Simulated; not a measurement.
# P2O7Cu2, PBE +U: a self-consistent calculation at fixed positions

Program: an electronic-structure code (development build), plane waves with its own PAW datasets. The cell matches entry 1538528 of the Crystallography Open Database, at 1.031 times its volume per atom.

## Input

Lengths are in Å, energies in eV and positions fractional. Keys for the starting density, mixing and convergence are left out.

```yaml
crystal:
  lattice:
    - [3.44887596, 4.10106563, 0.0]
    - [3.44887596, -4.10106563, 0.0]
    - [1.49379219, 0.0, -4.37546016]
  atoms:
    - { symbol: P, position: [0.1998, 0.1998, 0.0883] }
    - { symbol: P, position: [0.8002, 0.8002, 0.9117] }
    - { symbol: O, position: [0.0, 0.0, 0.0] }
    - { symbol: O, position: [0.3568, 0.0502, 0.2708] }
    - { symbol: O, position: [0.9498, 0.6432, 0.7292] }
    - { symbol: O, position: [0.6432, 0.9498, 0.7292] }
    - { symbol: O, position: [0.0502, 0.3568, 0.2708] }
    - { symbol: O, position: [0.3759, 0.3759, 0.7839] }
    - { symbol: O, position: [0.6241, 0.6241, 0.2161] }
    - { symbol: Cu, position: [0.3122, 0.6878, 0.5], spin: 1.0 }
    - { symbol: Cu, position: [0.6878, 0.3122, 0.5], spin: 1.0 }
kpoints:
  mp_grid: { grid: [4, 4, 4], shift: [0.5, 0.5, 0.0] }
magnetization:
  spin_polarized: true
scf:
  occupations: { method: gaussian, width: 0.2685 }
  lower_state_search: "off"
hamiltonian:
  pseudopotentials: { kind: paw }
  xc: pbe
  hubbard:
    projectors: all-electron-ortho-atomic
    sites: [{ species: Cu, l: d, u_eff: 5.82 }]
total_charge: 1
basis:
  ecutwfc: 420
```

## Result

- Free energy: -18737.6534 eV per cell, -1703.4230 eV per atom (its zero depends on the PAW datasets)
- Energy extrapolated to zero smearing: -18737.5700 eV per cell
- Valence electrons: 89
- k-points at the start of the run: 22
- Spin: collinear
- Total spin moment of the cell: about 1.1 μB

Electrons near each atom are the smooth valence density's integral over a sphere (radii in Å: P 1.39, O 0.95, Cu 1.40). The spheres may overlap, only waves up to 11 Å⁻¹ are summed, and the values aren't ionic charges. The spin moments are the program's own, from other spheres that don't overlap.

| Atom | Electrons | Spin moment, μB |
|---|---|---|
| P 1 | 9.76 | 0.01 |
| P 2 | 9.76 | 0.01 |
| O 3 | 6.07 | -0.02 |
| O 4 | 5.84 | -0.07 |
| O 5 | 5.84 | -0.07 |
| O 6 | 5.84 | -0.07 |
| O 7 | 5.84 | -0.07 |
| O 8 | 5.89 | 0.02 |
| O 9 | 5.89 | 0.02 |
| Cu 10 | 18.51 | 0.72 |
| Cu 11 | 18.51 | 0.72 |

Long-wave Fourier components of the smooth valence density, as its integral over the cell times exp(-iG·r), in electrons:

| h k l | d, Å | Re | Im |
|---|---|---|---|
| 0 1 0 | 5.108 | -9.64 | 0.00 |
| 1 0 0 | 5.108 | -9.64 | 0.00 |
| 0 0 1 | 4.375 | -23.2 | 0.00 |
| 1 -1 0 | 4.101 | -9.45 | 0.00 |
| 0 1 1 | 3.837 | 9.89 | 0.00 |
| 1 0 1 | 3.837 | 9.89 | 0.00 |
| 1 1 0 | 3.264 | 15.9 | 0.00 |
| 1 1 1 | 3.149 | -44.9 | 0.00 |
| 1 -1 1 | 2.992 | 30.0 | 0.00 |
| 1 -1 -1 | 2.992 | 30.0 | 0.00 |
| 0 1 -1 | 2.972 | 19.3 | 0.00 |
| 1 0 -1 | 2.972 | 19.3 | 0.00 |
| 0 2 0 | 2.554 | -11.9 | 0.00 |
| 2 0 0 | 2.554 | -11.9 | 0.00 |

This state isn't known to be the ground state.
